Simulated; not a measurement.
# NiN2Ag2, PBE: a self-consistent calculation at fixed positions

Program: an electronic-structure code (development build), plane waves with its own PAW datasets. The cell is a known structure type with other elements put in, at an estimated volume. It was generated, and needn't be a real material.

## Input

Lengths are in Å, energies in eV and positions fractional. Keys for the starting density, mixing and convergence are left out.

```yaml
crystal:
  lattice:
    - [0.0, 2.937491, 0.0]
    - [2.543965, -1.468746, 0.0]
    - [-0.847982, 1.468746, -8.092789]
  atoms:
    - { symbol: Ni, position: [0.0, 0.0, 0.0] }
    - { symbol: "N", position: [0.3894, 0.6521, 0.8733] }
    - { symbol: "N", position: [0.6106, 0.3479, 0.1267] }
    - { symbol: Ag, position: [0.7911, 0.22333, 0.64113] }
    - { symbol: Ag, position: [0.2089, 0.77667, 0.35887] }
kpoints:
  mp_grid: { grid: [7, 7, 3], shift: [0.0, 0.0, 0.5] }
magnetization:
  spin_polarized: false
scf:
  occupations: { method: fermi_dirac, width: 0.0411 }
  lower_state_search: "off"
hamiltonian:
  pseudopotentials: { kind: paw }
  xc: pbe
basis:
  ecutwfc: 420
```

## Result

- Free energy: -21784.9809 eV per cell, -4356.9962 eV per atom (its zero depends on the PAW datasets)
- Energy extrapolated to zero smearing: -21784.9734 eV per cell
- Valence electrons: 66
- k-points at the start of the run: 74
- Spin: not polarised

Electrons near each atom are the smooth valence density's integral over a sphere (radii in Å: Ni 1.38, N 1.02, Ag 1.40). The spheres may overlap, only waves up to 11 Å⁻¹ are summed, and the values aren't ionic charges.

| Atom | Electrons |
|---|---|
| Ni 1 | 18.50 |
| N 2 | 4.67 |
| N 3 | 4.67 |
| Ag 4 | 18.02 |
| Ag 5 | 18.02 |

Long-wave Fourier components of the smooth valence density, as its integral over the cell times exp(-iG·r), in electrons:

| h k l | d, Å | Re | Im |
|---|---|---|---|
| 0 0 1 | 8.093 | 1.28 | 0.00 |
| 0 0 2 | 4.046 | 9.00 | 0.00 |
| 0 0 3 | 2.698 | 28.8 | 0.00 |
| 0 1 0 | 2.530 | 12.7 | 0.00 |
| 1 0 0 | 2.530 | 13.6 | 0.00 |
| 1 -1 1 | 2.530 | 13.6 | 0.00 |
| 0 1 -1 | 2.490 | -5.56 | 0.00 |
| 1 -1 0 | 2.490 | -7.88 | 0.00 |
| 1 0 1 | 2.490 | -7.88 | 0.00 |
| 0 1 1 | 2.346 | 20.0 | 0.00 |
| 1 0 -1 | 2.346 | 18.5 | 0.00 |
| 1 -1 2 | 2.346 | 18.5 | 0.00 |
| 0 1 -2 | 2.253 | 33.6 | 0.00 |
| 1 0 2 | 2.253 | 32.0 | 0.00 |

This state isn't known to be the ground state.
